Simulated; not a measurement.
# Cd2O2, r2SCAN: a self-consistent calculation at fixed positions

Program: an electronic-structure code (development build), plane waves with its own PAW datasets. The cell is a known structure type with other elements put in, then strained and with its atoms displaced. It was generated, and needn't be a real material.

## Input

Lengths are in Å, energies in eV and positions fractional. Keys for the starting density, mixing and convergence are left out.

```yaml
crystal:
  lattice:
    - [2.974423, 1.743701, 0.002225]
    - [2.957517, -1.714645, 0.038266]
    - [0.089094, 0.061968, -5.928869]
  atoms:
    - { symbol: Cd, position: [0.001548, 0.054858, 0.007051] }
    - { symbol: Cd, position: [0.49326, 0.537941, 0.462612] }
    - { symbol: O, position: [0.330681, 0.380924, 0.215067] }
    - { symbol: O, position: [0.689923, 0.624229, 0.790021] }
kpoints:
  mp_grid: { grid: [6, 6, 3], shift: [0.5, 0.0, 0.0] }
magnetization:
  spin_polarized: false
scf:
  occupations: { method: fermi_dirac }
  lower_state_search: "off"
hamiltonian:
  pseudopotentials: { kind: paw }
  xc: r2scan
basis:
  ecutwfc: 500
```

## Result

- Free energy: -17671.3585 eV per cell, -4417.8396 eV per atom (its zero depends on the PAW datasets)
- Energy extrapolated to zero smearing: -17671.3580 eV per cell
- Valence electrons: 52
- k-points at the start of the run: 54
- Spin: not polarised

Electrons near each atom are the smooth valence density's integral over a sphere (radii in Å: Cd 1.40, O 0.95). The spheres may overlap, only waves up to 11 Å⁻¹ are summed, and the values aren't ionic charges.

| Atom | Electrons |
|---|---|
| Cd 1 | 18.68 |
| Cd 2 | 19.29 |
| O 3 | 5.80 |
| O 4 | 5.59 |

Long-wave Fourier components of the smooth valence density, as the integral over the cell of the density times exp(-iG·r), in electrons:

| h k l | d, Å | Re | Im |
|---|---|---|---|
| 0 0 1 | 5.928 | 3.18 | -4.86 |
| 1 0 0 | 3.000 | -3.81 | -0.46 |
| 0 1 0 | 2.975 | -6.87 | -1.28 |
| 1 1 0 | 2.966 | 22.7 | -6.97 |
| 0 0 2 | 2.964 | 17.1 | 5.09 |
| 1 0 1 | 2.701 | 16.3 | 3.38 |
| 0 1 -1 | 2.674 | 27.1 | -9.32 |
| 1 1 1 | 2.661 | 6.09 | -5.94 |
| 1 0 -1 | 2.653 | 30.8 | -2.25 |
| 0 1 1 | 2.644 | 16.8 | -4.48 |
| 1 1 -1 | 2.644 | -7.52 | 1.91 |
| 1 0 2 | 2.132 | 1.07 | -5.89 |
| 0 1 -2 | 2.115 | 8.31 | 4.07 |
| 1 1 2 | 2.105 | 23.2 | -2.17 |

This state isn't known to be the ground state.
